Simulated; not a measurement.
# Br2, r2SCAN: a self-consistent calculation at fixed positions

Program: an electronic-structure code (development build), plane waves with its own PAW datasets. The cell is a crystal's, with a point defect. It was generated, and needn't be a real material.

## Input

Lengths are in Å, energies in eV and positions fractional. Keys for the starting density, mixing and convergence are left out.

```yaml
crystal:
  lattice:
    - [3.888059, -0.007733, 0.018841]
    - [-1.950726, 3.395988, -0.037299]
    - [-1.91449, 1.08029, 6.53356]
  atoms:
    - { symbol: Br, position: [0.261704, 0.758169, 0.744487] }
    - { symbol: Br, position: [0.752612, 0.248615, 0.256252] }
kpoints:
  mp_grid: { grid: [5, 5, 3], shift: [0.0, 0.5, 0.5] }
magnetization:
  spin_polarized: false
scf:
  occupations: { method: fermi_dirac, width: 0.0663 }
  lower_state_search: "off"
hamiltonian:
  pseudopotentials: { kind: paw }
  xc: r2scan
basis:
  ecutwfc: 500
```

## Result

- Free energy: -5583.5861 eV per cell, -2791.7930 eV per atom (its zero depends on the PAW datasets)
- Energy extrapolated to zero smearing: -5583.5230 eV per cell
- Valence electrons: 14
- k-points at the start of the run: 38
- Spin: not polarised

Electrons near each atom are the smooth valence density's integral over a sphere (radii in Å: Br 1.40). The spheres may overlap, only waves up to 11 Å⁻¹ are summed, and the values aren't ionic charges.

| Atom | Electrons |
|---|---|
| Br 1 | 5.68 |
| Br 2 | 5.68 |

Long-wave Fourier components of the smooth valence density, as its integral over the cell times exp(-iG·r), in electrons:

| h k l | d, Å | Re | Im |
|---|---|---|---|
| 0 0 1 | 6.551 | -0.42 | 0.00 |
| 0 1 0 | 3.352 | 0.20 | 0.00 |
| 1 -1 -1 | 3.321 | 0.23 | 0.00 |
| 1 0 0 | 3.319 | -0.19 | 0.01 |
| 0 0 2 | 3.276 | -6.35 | 0.03 |
| 1 -1 0 | 3.212 | -6.19 | 0.15 |
| 0 1 1 | 3.190 | -6.13 | 0.14 |
| 1 0 -1 | 3.186 | -6.10 | 0.26 |
| 0 1 -1 | 2.813 | 4.82 | -0.09 |
| 1 0 1 | 2.778 | 4.69 | -0.22 |
| 1 -1 -2 | 2.763 | 4.63 | -0.09 |
| 1 -1 1 | 2.584 | 0.15 | 0.00 |
| 1 0 -2 | 2.557 | 0.39 | -0.02 |
| 0 1 2 | 2.547 | 0.17 | 0.00 |

This state isn't known to be the ground state.
